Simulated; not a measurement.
# B2ErGa2, PBE: a self-consistent calculation at fixed positions

Program: an electronic-structure code (development build), plane waves with its own PAW datasets. The cell is disordered. It was generated, and needn't be a real material.

## Input

Lengths are in Å, energies in eV and positions fractional. Keys for the starting density, mixing and convergence are left out.

```yaml
crystal:
  lattice:
    - [3.672601, 0.483927, -0.507517]
    - [0.533143, 4.300868, -0.522422]
    - [-0.660907, -0.280186, 4.916947]
  atoms:
    - { symbol: B, position: [0.555598, 0.656035, 0.942646] }
    - { symbol: B, position: [0.369463, 0.299056, 0.695345] }
    - { symbol: Er, position: [0.302523, 0.749213, 0.413689] }
    - { symbol: Ga, position: [0.970764, 0.187166, 0.874763] }
    - { symbol: Ga, position: [0.598827, 0.130084, 0.173819] }
kpoints:
  mp_grid: { grid: [5, 4, 4], shift: [0.0, 0.5, 0.0] }
magnetization:
  spin_polarized: false
scf:
  occupations: { method: fermi_dirac }
  lower_state_search: "off"
hamiltonian:
  pseudopotentials: { kind: paw }
  xc: pbe
basis:
  ecutwfc: 420
```

## Result

- Free energy: -19961.5835 eV per cell, -3992.3167 eV per atom (its zero depends on the PAW datasets)
- Energy extrapolated to zero smearing: -19961.3310 eV per cell
- Valence electrons: 54
- k-points at the start of the run: 40
- Spin: not polarised

Electrons near each atom are the smooth valence density's integral over a sphere (radii in Å: B 1.15, Er 1.40, Ga 1.40). The spheres may overlap, only waves up to 11 Å⁻¹ are summed, and the values aren't ionic charges.

| Atom | Electrons |
|---|---|
| B 1 | 2.64 |
| B 2 | 2.77 |
| Er 3 | 20.17 |
| Ga 4 | 12.49 |
| Ga 5 | 12.41 |

Long-wave Fourier components of the smooth valence density, as its integral over the cell times exp(-iG·r), in electrons:

| h k l | d, Å | Re | Im |
|---|---|---|---|
| 0 0 1 | 4.742 | -1.41 | -8.49 |
| 0 1 0 | 4.176 | 9.48 | -0.41 |
| 1 0 0 | 3.506 | -6.28 | -8.36 |
| 0 1 -1 | 3.353 | -4.02 | -17.0 |
| 1 0 -1 | 3.201 | 9.15 | 2.52 |
| 1 1 0 | 3.042 | 17.3 | -3.43 |
| 1 1 -1 | 2.996 | -18.6 | 4.19 |
| 0 1 1 | 2.953 | 13.0 | -23.3 |
| 1 0 1 | 2.548 | 3.10 | 27.3 |
| 1 -1 0 | 2.430 | -16.4 | 10.6 |
| 0 0 2 | 2.371 | 1.01 | 12.1 |
| 1 1 1 | 2.273 | 2.12 | -0.83 |
| 1 -1 -1 | 2.245 | 11.8 | -12.3 |
| 1 0 -2 | 2.221 | -9.62 | -16.0 |

This state isn't known to be the ground state.
